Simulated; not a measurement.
# Se4Mo2, PBE: a self-consistent calculation at fixed positions

Program: an electronic-structure code (development build), plane waves with its own PAW datasets. The cell matches entry 2310945 of the Crystallography Open Database, at 1.020 times its volume per atom.

## Input

Lengths are in Å, energies in eV and positions fractional. Keys for the starting density, mixing and convergence are left out.

```yaml
crystal:
  lattice:
    - [1.654909, 2.866385, 0.0]
    - [-1.654909, 2.866385, 0.0]
    - [0.0, 0.0, 12.985602]
  atoms:
    - { symbol: Se, position: [0.3333, 0.3334, 0.625] }
    - { symbol: Se, position: [0.6666, 0.6667, 0.125] }
    - { symbol: Se, position: [0.3333, 0.3334, 0.875] }
    - { symbol: Se, position: [0.6667, 0.6667, 0.375] }
    - { symbol: Mo, position: [0.3333, 0.3334, 0.25] }
    - { symbol: Mo, position: [0.6666, 0.6667, 0.75] }
kpoints:
  mp_grid: { grid: [6, 6, 2], shift: [0.0, 0.0, 0.0] }
magnetization:
  spin_polarized: false
scf:
  occupations: { method: fermi_dirac }
  lower_state_search: "off"
hamiltonian:
  pseudopotentials: { kind: paw }
  xc: pbe
basis:
  ecutwfc: 420
```

## Result

- Free energy: -31792.3184 eV per cell, -5298.7197 eV per atom (its zero depends on the PAW datasets)
- Energy extrapolated to zero smearing: -31792.3175 eV per cell
- Valence electrons: 92
- k-points at the start of the run: 40
- Spin: not polarised

Electrons near each atom are the smooth valence density's integral over a sphere (radii in Å: Se 1.40, Mo 1.40). The spheres may overlap, only waves up to 11 Å⁻¹ are summed, and the values aren't ionic charges.

| Atom | Electrons |
|---|---|
| Se 1 | 15.22 |
| Se 2 | 15.22 |
| Se 3 | 15.22 |
| Se 4 | 15.22 |
| Mo 5 | 12.89 |
| Mo 6 | 12.89 |

Long-wave Fourier components of the smooth valence density, as its integral over the cell times exp(-iG·r), in electrons:

| h k l | d, Å | Re | Im |
|---|---|---|---|
| 0 0 2 | 6.493 | -24.2 | 0.00 |
| 0 0 4 | 3.246 | -28.9 | 0.00 |
| 1 0 0 | 2.866 | -28.5 | -0.01 |
| 0 1 0 | 2.866 | -28.5 | 0.01 |
| 1 1 0 | 2.866 | -28.5 | 0.00 |
| 1 0 1 | 2.799 | 13.1 | 0.00 |
| 1 0 -1 | 2.799 | -13.1 | 0.00 |
| 0 1 1 | 2.799 | 13.1 | 0.00 |
| 0 1 -1 | 2.799 | -13.1 | 0.00 |
| 1 1 1 | 2.799 | -13.1 | 0.00 |
| 1 1 -1 | 2.799 | 13.1 | -0.01 |
| 1 0 2 | 2.622 | 6.54 | 0.01 |
| 1 0 -2 | 2.622 | 6.54 | 0.00 |
| 0 1 2 | 2.622 | 6.54 | 0.00 |

This state isn't known to be the ground state.
